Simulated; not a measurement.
# B4Gd4Rh4, PBE: a self-consistent calculation at fixed positions

Program: an electronic-structure code (development build), plane waves with its own PAW datasets. The cell is a known structure type with other elements put in, then strained and with its atoms displaced. It was generated, and needn't be a real material.

## Input

Lengths are in Å, energies in eV and positions fractional. Keys for the starting density, mixing and convergence are left out.

```yaml
crystal:
  lattice:
    - [6.375789, 0.015854, -0.110881]
    - [0.009814, 3.978983, 0.055842]
    - [-0.117714, 0.095766, 6.738557]
  atoms:
    - { symbol: B, position: [0.297432, 0.256252, 0.398858] }
    - { symbol: B, position: [0.199484, 0.751132, 0.909849] }
    - { symbol: B, position: [0.805495, 0.230536, 0.100351] }
    - { symbol: B, position: [0.700581, 0.742836, 0.586227] }
    - { symbol: Gd, position: [0.000902, 0.253807, 0.693813] }
    - { symbol: Gd, position: [0.507335, 0.754594, 0.20313] }
    - { symbol: Gd, position: [0.498077, 0.246151, 0.808716] }
    - { symbol: Gd, position: [0.003695, 0.75463, 0.291886] }
    - { symbol: Rh, position: [0.196855, 0.245534, 0.08833] }
    - { symbol: Rh, position: [0.301863, 0.749478, 0.589306] }
    - { symbol: Rh, position: [0.700123, 0.2573, 0.410257] }
    - { symbol: Rh, position: [0.808759, 0.750668, 0.910286] }
kpoints:
  mp_grid: { grid: [3, 5, 3], shift: [0.5, 0.0, 0.0] }
magnetization:
  spin_polarized: false
scf:
  occupations: { method: fermi_dirac }
  lower_state_search: "off"
hamiltonian:
  pseudopotentials: { kind: paw }
  xc: pbe
basis:
  ecutwfc: 420
```

## Result

- Free energy: -63540.3005 eV per cell, -5295.0250 eV per atom (its zero depends on the PAW datasets)
- Energy extrapolated to zero smearing: -63538.9275 eV per cell
- Valence electrons: 152
- k-points at the start of the run: 23
- Spin: not polarised

Electrons near each atom are the smooth valence density's integral over a sphere (radii in Å: B 1.15, Gd 1.40, Rh 1.40). The spheres may overlap, only waves up to 11 Å⁻¹ are summed, and the values aren't ionic charges.

| Atom | Electrons |
|---|---|
| B 1 | 2.69 |
| B 2 | 2.69 |
| B 3 | 2.71 |
| B 4 | 2.67 |
| Gd 5 | 16.20 |
| Gd 6 | 16.21 |
| Gd 7 | 16.17 |
| Gd 8 | 16.24 |
| Rh 9 | 16.61 |
| Rh 10 | 16.53 |
| Rh 11 | 16.60 |
| Rh 12 | 16.53 |

Long-wave Fourier components of the smooth valence density, as its integral over the cell times exp(-iG·r), in electrons:

| h k l | d, Å | Re | Im |
|---|---|---|---|
| 0 0 1 | 6.734 | 0.74 | -1.08 |
| 1 0 0 | 6.373 | 1.08 | -0.08 |
| 1 0 -1 | 4.712 | -0.68 | -0.29 |
| 1 0 1 | 4.550 | 0.90 | -0.07 |
| 0 1 0 | 3.978 | 0.63 | 0.06 |
| 0 1 1 | 3.468 | 17.0 | -0.57 |
| 1 1 0 | 3.383 | -0.39 | -0.37 |
| 0 1 -1 | 3.383 | -14.1 | 0.73 |
| 0 0 2 | 3.367 | -14.4 | -0.19 |
| 1 -1 0 | 3.366 | 0.12 | -0.75 |
| 2 0 0 | 3.186 | 4.09 | -0.50 |
| 1 -1 -1 | 3.063 | 30.5 | -1.11 |
| 1 1 1 | 3.030 | -31.1 | 1.82 |
| 1 0 -2 | 3.021 | 31.2 | 2.21 |

This state isn't known to be the ground state.
